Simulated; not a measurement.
# Ba, r2SCAN: a self-consistent calculation at fixed positions

Program: an electronic-structure code (development build), plane waves with its own PAW datasets. The cell matches entry 9008529 of the Crystallography Open Database, at 0.995 times its volume per atom.

## Input

Lengths are in Å, energies in eV and positions fractional. Keys for the starting density, mixing and convergence are left out.

```yaml
crystal:
  lattice:
    - [-2.5080782, 2.5080782, 2.5080782]
    - [2.5080782, -2.5080782, 2.5080782]
    - [2.5080782, 2.5080782, -2.5080782]
  atoms:
    - { symbol: Ba, position: [0.0, 0.0, 0.0] }
kpoints:
  mp_grid: { grid: [5, 5, 5], shift: [0.5, 0.5, 0.5] }
magnetization:
  spin_polarized: false
scf:
  occupations: { method: fermi_dirac }
  lower_state_search: "off"
hamiltonian:
  pseudopotentials: { kind: paw }
  xc: r2scan
basis:
  ecutwfc: 500
```

## Result

- Free energy: -5964.4749 eV per cell, -5964.4749 eV per atom (its zero depends on the PAW datasets)
- Energy extrapolated to zero smearing: -5964.4543 eV per cell
- Valence electrons: 10
- k-points at the start of the run: 10
- Spin: not polarised

Electrons near each atom are the smooth valence density's integral over a sphere (radii in Å: Ba 1.40). The spheres may overlap, only waves up to 11 Å⁻¹ are summed, and the values aren't ionic charges.

| Atom | Electrons |
|---|---|
| Ba 1 | 7.32 |

Long-wave Fourier components of the smooth valence density, as its integral over the cell times exp(-iG·r), in electrons:

| h k l | d, Å | Re | Im |
|---|---|---|---|
| 0 0 1 | 3.547 | 4.36 | 0.00 |
| 0 1 0 | 3.547 | 4.36 | 0.00 |
| 0 1 -1 | 3.547 | 4.36 | 0.00 |
| 1 0 0 | 3.547 | 4.36 | 0.00 |
| 1 0 -1 | 3.547 | 4.36 | 0.00 |
| 1 -1 0 | 3.547 | 4.36 | 0.00 |
| 1 1 -1 | 2.508 | 2.40 | 0.00 |
| 1 -1 1 | 2.508 | 2.40 | 0.00 |
| 1 -1 -1 | 2.508 | 2.40 | 0.00 |
| 0 1 1 | 2.048 | 1.10 | 0.00 |
| 0 1 -2 | 2.048 | 1.10 | 0.00 |
| 0 2 -1 | 2.048 | 1.10 | 0.00 |
| 1 0 1 | 2.048 | 1.10 | 0.00 |
| 1 0 -2 | 2.048 | 1.10 | 0.00 |

This state isn't known to be the ground state.
